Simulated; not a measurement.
# O4Sr2Ru, PBEsol +U with spin-orbit coupling: a self-consistent calculation at fixed positions

Program: an electronic-structure code (development build), plane waves with its own PAW datasets. The cell is strained, with displaced atoms. It was generated, and needn't be a real material.

## Input

Lengths are in Å, energies in eV and positions fractional. Keys for the starting density, mixing and convergence are left out.

```yaml
crystal:
  lattice:
    - [0.010675, 3.898441, -0.004929]
    - [3.85605, 0.010675, 3.7e-05]
    - [1.933301, 1.96264, -6.422115]
  atoms:
    - { symbol: O, position: [0.987667, 0.514229, 0.995463] }
    - { symbol: O, position: [0.476898, 0.006255, 0.99851] }
    - { symbol: Sr, position: [0.363244, 0.362996, 0.274267] }
    - { symbol: Sr, position: [0.641619, 0.654318, 0.715394] }
    - { symbol: Ru, position: [0.013533, 0.008867, 0.989832], spin: 2, spin_axis: [0.00274, 1.0, -0.00126] }
    - { symbol: O, position: [0.154068, 0.15401, 0.666949] }
    - { symbol: O, position: [0.831238, 0.843898, 0.343579] }
kpoints:
  mp_grid: { grid: [5, 5, 3], shift: [0.0, 0.5, 0.0] }
magnetization:
  noncollinear: true
  spin_orbit: true
scf:
  occupations: { method: fermi_dirac }
hamiltonian:
  pseudopotentials: { kind: paw_fr }
  xc: pbesol
  hubbard:
    projectors: all-electron-ortho-atomic
    sites: [{ species: Ru, l: d, u_eff: 0.9 }]
basis:
  ecutwfc: 420
```

## Result

- Free energy: -15050.8303 eV per cell, -2150.1186 eV per atom (its zero depends on the PAW datasets)
- Energy extrapolated to zero smearing: -15050.7758 eV per cell
- Valence electrons: 60
- k-points at the start of the run: 75
- Spin: spinor wavefunctions
- Total spin moment of the cell: about (-1.0, 0.0, 0.0) μB

Electrons near each atom are the smooth valence density's integral over a sphere (radii in Å: O 0.95, Sr 1.40, Ru 1.40). The spheres may overlap, only waves up to 11 Å⁻¹ are summed, and the values aren't ionic charges. The spin moments are the program's own, under a smooth weight round each atom that overlaps its neighbours', so an atom can show some of a neighbour's spin and they needn't add up to the total.

| Atom | Electrons | Spin moment (x, y, z), μB |
|---|---|---|
| O 1 | 5.76 | -0.18, 0.01, 0.00 |
| O 2 | 5.77 | -0.20, 0.01, 0.01 |
| Sr 3 | 8.09 | 0.00, 0.00, 0.00 |
| Sr 4 | 8.13 | 0.00, 0.00, 0.00 |
| Ru 5 | 15.90 | -0.59, 0.03, 0.01 |
| O 6 | 5.58 | -0.05, 0.00, 0.00 |
| O 7 | 5.55 | -0.02, 0.00, 0.00 |

Eigenvalues of the Hubbard occupation matrices (spin and orbital together):

- Ru 5 4d: 0.40 0.41 0.44 0.47 0.62 0.72 0.73 0.88 0.90 0.91

Long-wave Fourier components of the smooth valence density, as its integral over the cell times exp(-iG·r), in electrons:

| h k l | d, Å | Re | Im |
|---|---|---|---|
| 0 0 1 | 6.420 | 16.2 | 1.19 |
| 1 0 1 | 3.733 | 8.27 | -0.56 |
| 1 0 0 | 3.728 | 9.03 | -0.89 |
| 0 1 0 | 3.693 | 9.73 | 0.08 |
| 0 1 1 | 3.693 | 7.49 | 0.27 |
| 0 0 2 | 3.210 | 5.61 | 1.32 |
| 1 0 2 | 2.886 | 8.13 | 0.83 |
| 1 0 -1 | 2.878 | 7.96 | -2.80 |
| 0 1 -1 | 2.865 | 8.08 | -1.81 |
| 0 1 2 | 2.865 | 7.89 | 1.30 |
| 1 1 1 | 2.749 | 17.1 | -1.38 |
| 1 -1 0 | 2.734 | 17.1 | -1.07 |
| 1 1 2 | 2.529 | -5.95 | -0.70 |
| 1 1 0 | 2.526 | -4.70 | -1.57 |

This state isn't known to be the ground state.
